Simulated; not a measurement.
# F5CaPb, r2SCAN: a self-consistent calculation at fixed positions

Program: an electronic-structure code (development build), plane waves with its own PAW datasets. The cell is a crystal's, with a point defect. It was generated, and needn't be a real material.

## Input

Lengths are in Å, energies in eV and positions fractional. Keys for the starting density, mixing and convergence are left out.

```yaml
crystal:
  lattice:
    - [0.018258, 4.196994, 4.13826]
    - [4.307799, -0.078639, 4.235157]
    - [4.161456, 4.147548, 0.067704]
  atoms:
    - { symbol: F, position: [0.741662, 0.245359, 0.25325] }
    - { symbol: F, position: [0.240612, 0.750874, 0.257362] }
    - { symbol: F, position: [0.24, 0.757127, 0.75226] }
    - { symbol: F, position: [0.759128, 0.25421, 0.751807] }
    - { symbol: F, position: [0.752108, 0.745212, 0.243381] }
    - { symbol: Ca, position: [0.503015, 0.498874, 0.504363] }
    - { symbol: Pb, position: [0.007191, 0.002362, 0.995469] }
kpoints:
  mp_grid: { grid: [4, 4, 4], shift: [0.0, 0.5, 0.0] }
magnetization:
  spin_polarized: false
scf:
  occupations: { method: fermi_dirac }
  lower_state_search: "off"
hamiltonian:
  pseudopotentials: { kind: paw }
  xc: r2scan
basis:
  ecutwfc: 500
```

## Result

- Free energy: -17796.0909 eV per cell, -2542.2987 eV per atom (its zero depends on the PAW datasets)
- Energy extrapolated to zero smearing: -17796.0331 eV per cell
- Valence electrons: 59
- k-points at the start of the run: 32
- Spin: not polarised

Electrons near each atom are the smooth valence density's integral over a sphere (radii in Å: F 0.96, Ca 1.40, Pb 1.40). The spheres may overlap, only waves up to 11 Å⁻¹ are summed, and the values aren't ionic charges.

| Atom | Electrons |
|---|---|
| F 1 | 6.74 |
| F 2 | 6.75 |
| F 3 | 6.76 |
| F 4 | 6.76 |
| F 5 | 6.76 |
| Ca 6 | 8.82 |
| Pb 7 | 12.13 |

Long-wave Fourier components of the smooth valence density, as its integral over the cell times exp(-iG·r), in electrons:

| h k l | d, Å | Re | Im |
|---|---|---|---|
| 0 1 0 | 4.969 | 3.05 | 6.38 |
| 1 1 1 | 4.848 | 3.52 | 6.48 |
| 1 0 0 | 4.817 | 3.75 | 6.24 |
| 0 0 1 | 4.744 | 2.81 | -6.04 |
| 0 1 1 | 4.222 | 22.8 | 0.20 |
| 1 0 1 | 4.210 | 22.8 | 0.56 |
| 1 1 0 | 4.150 | 35.3 | -0.48 |
| 1 -1 0 | 3.027 | -3.50 | -1.54 |
| 1 2 1 | 3.019 | 7.56 | -2.08 |
| 0 1 -1 | 2.965 | 7.43 | -0.20 |
| 2 1 1 | 2.947 | 7.39 | 0.20 |
| 1 1 2 | 2.937 | -3.57 | 0.78 |
| 1 0 -1 | 2.903 | 7.25 | -0.79 |
| 0 2 1 | 2.592 | 0.18 | 5.06 |

This state isn't known to be the ground state.
